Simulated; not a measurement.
# BrSmBi2O4, r2SCAN +U: a self-consistent calculation at fixed positions

Program: an electronic-structure code (development build), plane waves with its own PAW datasets. The cell is strained, with displaced atoms. It was generated, and needn't be a real material.

## Input

Lengths are in Å, energies in eV and positions fractional. Keys for the starting density, mixing and convergence are left out.

```yaml
crystal:
  lattice:
    - [3.985889, 0.010411, 0.031201]
    - [0.010411, 3.849491, -0.030608]
    - [0.073395, -0.072002, 9.198479]
  atoms:
    - { symbol: Br, position: [0.004547, 0.982023, 0.491611] }
    - { symbol: Sm, position: [0.958221, 0.993933, 0.99343], spin: 5.0 }
    - { symbol: Bi, position: [0.452241, 0.516057, 0.731992] }
    - { symbol: Bi, position: [0.467934, 0.498828, 0.285308] }
    - { symbol: O, position: [0.497697, 0.001026, 0.835535] }
    - { symbol: O, position: [0.997941, 0.507705, 0.84798] }
    - { symbol: O, position: [0.513127, 0.994108, 0.164279] }
    - { symbol: O, position: [0.991683, 0.530778, 0.154436] }
kpoints:
  mp_grid: { grid: [5, 5, 2], shift: [0.0, 0.5, 0.0] }
magnetization:
  spin_polarized: true
scf:
  occupations: { method: methfessel_paxton, width: 0.1487 }
hamiltonian:
  pseudopotentials: { kind: paw }
  xc: r2scan
  hubbard:
    projectors: all-electron-ortho-atomic
    sites: [{ species: Sm, l: f, u_eff: 3.99 }]
    double_counting: amf
basis:
  ecutwfc: 500
```

## Result

- Free energy: -38156.6998 eV per cell, -4769.5875 eV per atom (its zero depends on the PAW datasets)
- Energy extrapolated to zero smearing: -38156.6998 eV per cell
- Valence electrons: 77
- k-points at the start of the run: 26
- Spin: collinear
- Total spin moment of the cell: about 1.0 μB

Electrons near each atom are the smooth valence density's integral over a sphere (radii in Å: Br 1.40, Sm 1.40, Bi 1.40, O 0.95). The spheres may overlap, only waves up to 11 Å⁻¹ are summed, and the values aren't ionic charges. The spin moments are the program's own, from other spheres that don't overlap.

| Atom | Electrons | Spin moment, μB |
|---|---|---|
| Br 1 | 6.11 | 0.00 |
| Sm 2 | 13.65 | 0.96 |
| Bi 3 | 12.82 | 0.00 |
| Bi 4 | 12.65 | 0.00 |
| O 5 | 5.78 | 0.00 |
| O 6 | 5.77 | 0.01 |
| O 7 | 5.71 | 0.00 |
| O 8 | 5.68 | 0.01 |

Eigenvalues of the Hubbard occupation matrices (spin up; spin down):

- Sm 2 4f: 0.01 0.01 0.02 0.04 1.00 1.00 1.00; 0.01 0.01 0.01 0.02 0.05 1.00 1.00

Long-wave Fourier components of the smooth valence density, as its integral over the cell times exp(-iG·r), in electrons:

| h k l | d, Å | Re | Im |
|---|---|---|---|
| 0 0 1 | 9.197 | 16.4 | 0.41 |
| 0 0 2 | 4.598 | -12.8 | 3.67 |
| 1 0 0 | 3.986 | -4.39 | -1.52 |
| 0 1 0 | 3.849 | -4.49 | 3.16 |
| 1 0 1 | 3.678 | 11.1 | 4.04 |
| 1 0 -1 | 3.636 | 8.32 | 3.61 |
| 0 1 -1 | 3.571 | 9.07 | 0.56 |
| 0 1 1 | 3.531 | 8.67 | 0.70 |
| 0 0 3 | 3.066 | -4.70 | -0.48 |
| 1 0 2 | 3.036 | 27.4 | 4.99 |
| 1 0 -2 | 2.988 | 25.9 | 6.03 |
| 0 1 -2 | 2.975 | 23.7 | 0.20 |
| 0 1 2 | 2.929 | 25.1 | -1.20 |
| 1 1 0 | 2.776 | 6.92 | 6.43 |

This state isn't known to be the ground state. An open f shell has many self-consistent states, and a run often ends in a higher one.
